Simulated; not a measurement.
# Y, r2SCAN: a self-consistent calculation at fixed positions

Program: an electronic-structure code (development build), plane waves with its own PAW datasets. The system is an isolated atom, molecule or cluster in a periodic box.

## Input

Lengths are in Å, energies in eV and positions fractional. Keys for the starting density, mixing and convergence are left out.

```yaml
crystal:
  lattice:
    - [9.933869, 0.0, 0.0]
    - [0.0, 10.383952, 0.0]
    - [0.0, 0.0, 11.934762]
  atoms:
    - { symbol: "Y", position: [0.325674, 0.301582, 0.496003] }
kpoints:
  mp_grid: { grid: [1, 1, 1], shift: [0.0, 0.0, 0.0] }
magnetization:
  spin_polarized: false
scf:
  occupations: { method: fermi_dirac }
  lower_state_search: "off"
hamiltonian:
  pseudopotentials: { kind: paw }
  xc: r2scan
basis:
  ecutwfc: 500
```

## Result

- Free energy: -3855.0594 eV per cell, -3855.0594 eV per atom (its zero depends on the PAW datasets)
- Energy extrapolated to zero smearing: -3854.8970 eV per cell
- Valence electrons: 11
- k-points at the start of the run: 1
- Spin: not polarised

Electrons near each atom are the smooth valence density's integral over a sphere (radii in Å: Y 1.40). The spheres may overlap, only waves up to 11 Å⁻¹ are summed, and the values aren't ionic charges.

| Atom | Electrons |
|---|---|
| Y 1 | 8.66 |

Long-wave Fourier components of the smooth valence density, as its integral over the cell times exp(-iG·r), in electrons:

| h k l | d, Å | Re | Im |
|---|---|---|---|
| 0 0 1 | 11.935 | -10.2 | -0.26 |
| 0 1 0 | 10.384 | -3.19 | -9.49 |
| 1 0 0 | 9.934 | -4.54 | -8.82 |
| 0 1 1 | 7.834 | 2.77 | 8.97 |
| 0 1 -1 | 7.834 | 3.21 | 8.82 |
| 1 0 1 | 7.635 | 4.05 | 8.39 |
| 1 0 -1 | 7.635 | 4.47 | 8.17 |
| 1 1 0 | 7.178 | -6.37 | 6.55 |
| 1 -1 0 | 7.178 | 9.03 | -1.38 |
| 1 1 1 | 6.151 | 6.16 | -6.03 |
| 1 1 -1 | 6.151 | 5.85 | -6.33 |
| 1 -1 1 | 6.151 | -8.55 | 1.09 |
| 1 -1 -1 | 6.151 | -8.49 | 1.51 |
| 0 0 2 | 5.967 | 8.51 | 0.43 |

This state isn't known to be the ground state.
